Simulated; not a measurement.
# Mn4P4, a composed functional: a self-consistent calculation at fixed positions

Program: an electronic-structure code (development build), plane waves with its own PAW datasets. The cell is a known structure type with other elements put in, at an estimated volume. It was generated, and needn't be a real material.

## Input

Lengths are in Å, energies in eV and positions fractional. Keys for the starting density, mixing and convergence are left out.

```yaml
crystal:
  lattice:
    - [6.03338133, 0.0, 0.0]
    - [0.0, 5.45035756, 0.0]
    - [0.0, 0.0, 3.17920589]
  atoms:
    - { symbol: Mn, position: [0.16, 0.0, 0.25] }
    - { symbol: Mn, position: [0.84, 0.0, 0.75] }
    - { symbol: Mn, position: [0.66, 0.5, 0.75] }
    - { symbol: Mn, position: [0.34, 0.5, 0.25] }
    - { symbol: P, position: [0.63, 0.2, 0.25] }
    - { symbol: P, position: [0.37, 0.8, 0.75] }
    - { symbol: P, position: [0.13, 0.3, 0.75] }
    - { symbol: P, position: [0.87, 0.7, 0.25] }
kpoints:
  mp_grid: { grid: [3, 4, 6], shift: [0.0, 0.0, 0.0] }
magnetization:
  spin_polarized: false
scf:
  occupations: { method: tetrahedron }
  lower_state_search: "off"
hamiltonian:
  pseudopotentials: { kind: paw }
  xc: { exchange: rpbe, correlation: lyp }
total_charge: 2
basis:
  ecutwfc: 420
```

## Result

- Free energy: -18684.6278 eV per cell, -2335.5785 eV per atom (its zero depends on the PAW datasets)
- Valence electrons: 78
- k-points at the start of the run: 24
- Spin: not polarised

Electrons near each atom are the smooth valence density's integral over a sphere (radii in Å: Mn 1.40, P 1.39). The spheres may overlap, only waves up to 11 Å⁻¹ are summed, and the values aren't ionic charges.

| Atom | Electrons |
|---|---|
| Mn 1 | 14.95 |
| Mn 2 | 14.95 |
| Mn 3 | 14.95 |
| Mn 4 | 14.95 |
| P 5 | 4.71 |
| P 6 | 4.71 |
| P 7 | 4.71 |
| P 8 | 4.71 |

Long-wave Fourier components of the smooth valence density, as its integral over the cell times exp(-iG·r), in electrons:

| h k l | d, Å | Re | Im |
|---|---|---|---|
| 1 1 0 | 4.044 | 23.5 | 0.00 |
| 1 -1 0 | 4.044 | 23.5 | 0.00 |
| 2 0 0 | 3.017 | -18.2 | 0.00 |
| 1 0 1 | 2.813 | -29.3 | 0.00 |
| 1 0 -1 | 2.813 | 29.3 | 0.00 |
| 0 2 0 | 2.725 | 34.4 | 0.00 |
| 2 1 0 | 2.639 | -4.77 | 0.00 |
| 2 -1 0 | 2.639 | 4.77 | 0.00 |
| 1 1 1 | 2.499 | 2.77 | 0.00 |
| 1 1 -1 | 2.499 | -2.77 | 0.00 |
| 1 -1 1 | 2.499 | -2.77 | 0.00 |
| 1 -1 -1 | 2.499 | 2.77 | 0.00 |
| 1 2 0 | 2.484 | 1.75 | 0.00 |
| 1 -2 0 | 2.484 | -1.75 | 0.00 |

This state isn't known to be the ground state.
